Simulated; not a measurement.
# EuAg3In8, a composed functional: a self-consistent calculation at fixed positions

Program: an electronic-structure code (development build), plane waves with its own PAW datasets. The cell is a crystal's, with a point defect. It was generated, and needn't be a real material.

## Input

Lengths are in Å, energies in eV and positions fractional. Keys for the starting density, mixing and convergence are left out.

```yaml
crystal:
  lattice:
    - [0.140867, 0.159307, 5.700829]
    - [5.181272, -5.08047, 2.834708]
    - [4.817917, 4.857983, -2.594742]
  atoms:
    - { symbol: Eu, position: [0.994865, 0.996052, 0.995508] }
    - { symbol: Ag, position: [0.505196, 0.991042, 0.501073] }
    - { symbol: Ag, position: [0.999411, 0.00269, 0.50018] }
    - { symbol: Ag, position: [0.002276, 0.505456, 0.998982] }
    - { symbol: In, position: [0.988805, 0.345173, 0.347908] }
    - { symbol: In, position: [0.34673, 0.653462, 0.346068] }
    - { symbol: In, position: [0.006724, 0.653466, 0.648421] }
    - { symbol: In, position: [0.659607, 0.341765, 0.651889] }
    - { symbol: In, position: [0.498268, 0.794217, 0.793086] }
    - { symbol: In, position: [0.281053, 0.214771, 0.786149] }
    - { symbol: In, position: [0.502602, 0.212551, 0.212743] }
    - { symbol: In, position: [0.712572, 0.781003, 0.220052] }
kpoints:
  mp_grid: { grid: [4, 3, 3], shift: [0.0, 0.0, 0.5] }
magnetization:
  spin_polarized: false
scf:
  occupations: { method: fermi_dirac }
  lower_state_search: "off"
hamiltonian:
  pseudopotentials: { kind: paw }
  xc:
    exchange: { pbe: { weight: 1.0, kappa: 0.468, mu: 0.1533 } }
    correlation: lyp
basis:
  ecutwfc: 420
```

## Result

- Free energy: -75519.0345 eV per cell, -6293.2529 eV per atom (its zero depends on the PAW datasets)
- Energy extrapolated to zero smearing: -75518.5447 eV per cell
- Valence electrons: 178
- k-points at the start of the run: 19
- Spin: not polarised

Electrons near each atom are the smooth valence density's integral over a sphere (radii in Å: Eu 1.40, Ag 1.40, In 1.40). The spheres may overlap, only waves up to 11 Å⁻¹ are summed, and the values aren't ionic charges.

| Atom | Electrons |
|---|---|
| Eu 1 | 14.71 |
| Ag 2 | 18.17 |
| Ag 3 | 18.13 |
| Ag 4 | 18.06 |
| In 5 | 11.46 |
| In 6 | 11.46 |
| In 7 | 11.47 |
| In 8 | 11.45 |
| In 9 | 11.52 |
| In 10 | 11.53 |
| In 11 | 11.50 |
| In 12 | 11.54 |

Long-wave Fourier components of the smooth valence density, as its integral over the cell times exp(-iG·r), in electrons:

| h k l | d, Å | Re | Im |
|---|---|---|---|
| 0 1 0 | 7.262 | 17.1 | 1.36 |
| 0 0 1 | 6.934 | -18.8 | 0.24 |
| 1 0 0 | 5.078 | 13.6 | 1.28 |
| 1 1 0 | 5.054 | -18.7 | 0.09 |
| 0 1 -1 | 5.039 | -20.3 | -1.05 |
| 0 1 1 | 4.991 | -18.9 | 1.58 |
| 1 1 -1 | 4.839 | -18.8 | 2.11 |
| 1 0 -1 | 4.839 | 10.8 | -2.24 |
| 0 2 0 | 3.631 | 9.52 | 0.67 |
| 1 -1 0 | 3.620 | -9.15 | 1.51 |
| 1 0 1 | 3.617 | 21.3 | -0.09 |
| 1 1 1 | 3.599 | -8.18 | 1.08 |
| 1 2 0 | 3.593 | 20.0 | -2.93 |
| 1 2 -1 | 3.522 | 21.6 | 2.00 |

This state isn't known to be the ground state.
